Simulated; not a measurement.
# I2GeSnAg4, PBE: a self-consistent calculation at fixed positions

Program: an electronic-structure code (development build), plane waves with its own PAW datasets. The cell is a crystal's, with a point defect. It was generated, and needn't be a real material.

## Input

Lengths are in Å, energies in eV and positions fractional. Keys for the starting density, mixing and convergence are left out.

```yaml
crystal:
  lattice:
    - [-3.963804, -0.149652, 3.79239]
    - [3.585343, -0.161856, 3.41393]
    - [-0.012204, 7.48762, -0.311507]
  atoms:
    - { symbol: I, position: [0.00501, 0.00202, 0.481365] }
    - { symbol: I, position: [0.490545, 0.492896, 0.011796] }
    - { symbol: Ge, position: [0.003985, 0.012077, 0.02316] }
    - { symbol: Sn, position: [0.48878, 0.51668, 0.493097] }
    - { symbol: Ag, position: [0.014048, 0.51463, 0.289977] }
    - { symbol: Ag, position: [0.47306, 0.980528, 0.741762] }
    - { symbol: Ag, position: [0.979795, 0.486614, 0.756783] }
    - { symbol: Ag, position: [0.529486, 0.948928, 0.234977] }
kpoints:
  mp_grid: { grid: [4, 4, 3], shift: [0.5, 0.0, 0.0] }
magnetization:
  spin_polarized: false
scf:
  occupations: { method: gaussian, width: 0.1696 }
  lower_state_search: "off"
hamiltonian:
  pseudopotentials: { kind: paw }
  xc: pbe
basis:
  ecutwfc: 420
```

## Result

- Free energy: -55703.2286 eV per cell, -6962.9036 eV per atom (its zero depends on the PAW datasets)
- Energy extrapolated to zero smearing: -55703.1748 eV per cell
- Valence electrons: 138
- k-points at the start of the run: 24
- Spin: not polarised

Electrons near each atom are the smooth valence density's integral over a sphere (radii in Å: I 1.40, Ge 1.40, Sn 1.40, Ag 1.40). The spheres may overlap, only waves up to 11 Å⁻¹ are summed, and the values aren't ionic charges.

| Atom | Electrons |
|---|---|
| I 1 | 15.02 |
| I 2 | 15.02 |
| Ge 3 | 12.44 |
| Sn 4 | 12.08 |
| Ag 5 | 17.98 |
| Ag 6 | 17.88 |
| Ag 7 | 17.86 |
| Ag 8 | 17.96 |

Long-wave Fourier components of the smooth valence density, as its integral over the cell times exp(-iG·r), in electrons:

| h k l | d, Å | Re | Im |
|---|---|---|---|
| 0 0 1 | 7.467 | -2.53 | -4.73 |
| 1 0 0 | 5.473 | 1.04 | -1.50 |
| 0 1 0 | 4.938 | 0.01 | 6.67 |
| 1 0 -1 | 4.541 | -9.95 | 2.39 |
| 1 0 1 | 4.297 | -5.79 | -0.52 |
| 0 1 -1 | 4.248 | -5.73 | -0.89 |
| 0 1 1 | 4.000 | 5.03 | -3.76 |
| 1 -1 0 | 3.759 | -12.1 | 7.86 |
| 0 0 2 | 3.733 | -12.5 | 2.70 |
| 1 1 0 | 3.580 | -12.4 | -7.10 |
| 1 -1 1 | 3.371 | 11.7 | -6.16 |
| 1 -1 -1 | 3.345 | -4.06 | 6.07 |
| 1 1 -1 | 3.341 | -3.79 | 4.09 |
| 1 0 -2 | 3.171 | 1.32 | -14.2 |

This state isn't known to be the ground state.
